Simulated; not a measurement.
# Pb2O6Rb4, PBE: a self-consistent calculation at fixed positions

Program: an electronic-structure code (development build), plane waves with its own PAW datasets. The cell is strained, with displaced atoms. It was generated, and needn't be a real material.

## Input

Lengths are in Å, energies in eV and positions fractional. Keys for the starting density, mixing and convergence are left out.

```yaml
crystal:
  lattice:
    - [5.419204, 3.704268, -0.041977]
    - [5.379086, -3.64625, -0.060217]
    - [0.056679, -0.01463, -5.954105]
  atoms:
    - { symbol: Pb, position: [0.09775, 0.90847, 0.752554] }
    - { symbol: Pb, position: [0.909413, 0.096795, 0.249989] }
    - { symbol: O, position: [0.124931, 0.109434, 0.992866] }
    - { symbol: O, position: [0.87618, 0.887243, 0.511266] }
    - { symbol: O, position: [0.875213, 0.880213, 0.998694] }
    - { symbol: O, position: [0.112883, 0.120194, 0.50329] }
    - { symbol: O, position: [0.390676, 0.620357, 0.81765] }
    - { symbol: O, position: [0.607592, 0.381515, 0.297831] }
    - { symbol: Rb, position: [0.469524, 0.196061, 0.758328] }
    - { symbol: Rb, position: [0.514095, 0.785908, 0.256049] }
    - { symbol: Rb, position: [0.827989, 0.508517, 0.749978] }
    - { symbol: Rb, position: [0.19407, 0.474798, 0.255033] }
kpoints:
  mp_grid: { grid: [3, 3, 3], shift: [0.0, 0.5, 0.0] }
magnetization:
  spin_polarized: false
scf:
  occupations: { method: fermi_dirac, width: 0.0817 }
  lower_state_search: "off"
hamiltonian:
  pseudopotentials: { kind: paw }
  xc: pbe
basis:
  ecutwfc: 420
```

## Result

- Free energy: -40284.5277 eV per cell, -3357.0440 eV per atom (its zero depends on the PAW datasets)
- Energy extrapolated to zero smearing: -40284.5277 eV per cell
- Valence electrons: 100
- k-points at the start of the run: 14
- Spin: not polarised

Electrons near each atom are the smooth valence density's integral over a sphere (radii in Å: Pb 1.40, O 0.95, Rb 1.40). The spheres may overlap, only waves up to 11 Å⁻¹ are summed, and the values aren't ionic charges.

| Atom | Electrons |
|---|---|
| Pb 1 | 12.50 |
| Pb 2 | 12.35 |
| O 3 | 5.71 |
| O 4 | 5.66 |
| O 5 | 5.64 |
| O 6 | 5.71 |
| O 7 | 5.52 |
| O 8 | 5.54 |
| Rb 9 | 7.49 |
| Rb 10 | 7.51 |
| Rb 11 | 7.49 |
| Rb 12 | 7.50 |

Long-wave Fourier components of the smooth valence density, as its integral over the cell times exp(-iG·r), in electrons:

| h k l | d, Å | Re | Im |
|---|---|---|---|
| 1 0 0 | 6.107 | 18.3 | -1.29 |
| 0 1 0 | 6.045 | 17.6 | -0.66 |
| 0 0 1 | 5.953 | 0.75 | 0.58 |
| 1 1 0 | 5.398 | 22.9 | -1.28 |
| 1 0 1 | 4.277 | 7.38 | -1.37 |
| 0 1 1 | 4.274 | -7.82 | 4.27 |
| 1 0 -1 | 4.249 | -8.95 | -4.08 |
| 0 1 -1 | 4.211 | 7.83 | 1.21 |
| 1 1 1 | 4.037 | 0.60 | -1.36 |
| 1 1 -1 | 3.962 | 0.34 | 1.49 |
| 1 -1 0 | 3.675 | 23.8 | 0.63 |
| 2 1 0 | 3.246 | 3.38 | -0.97 |
| 1 2 0 | 3.218 | 7.27 | 0.33 |
| 1 -1 -1 | 3.134 | -22.5 | 2.47 |

This state isn't known to be the ground state.
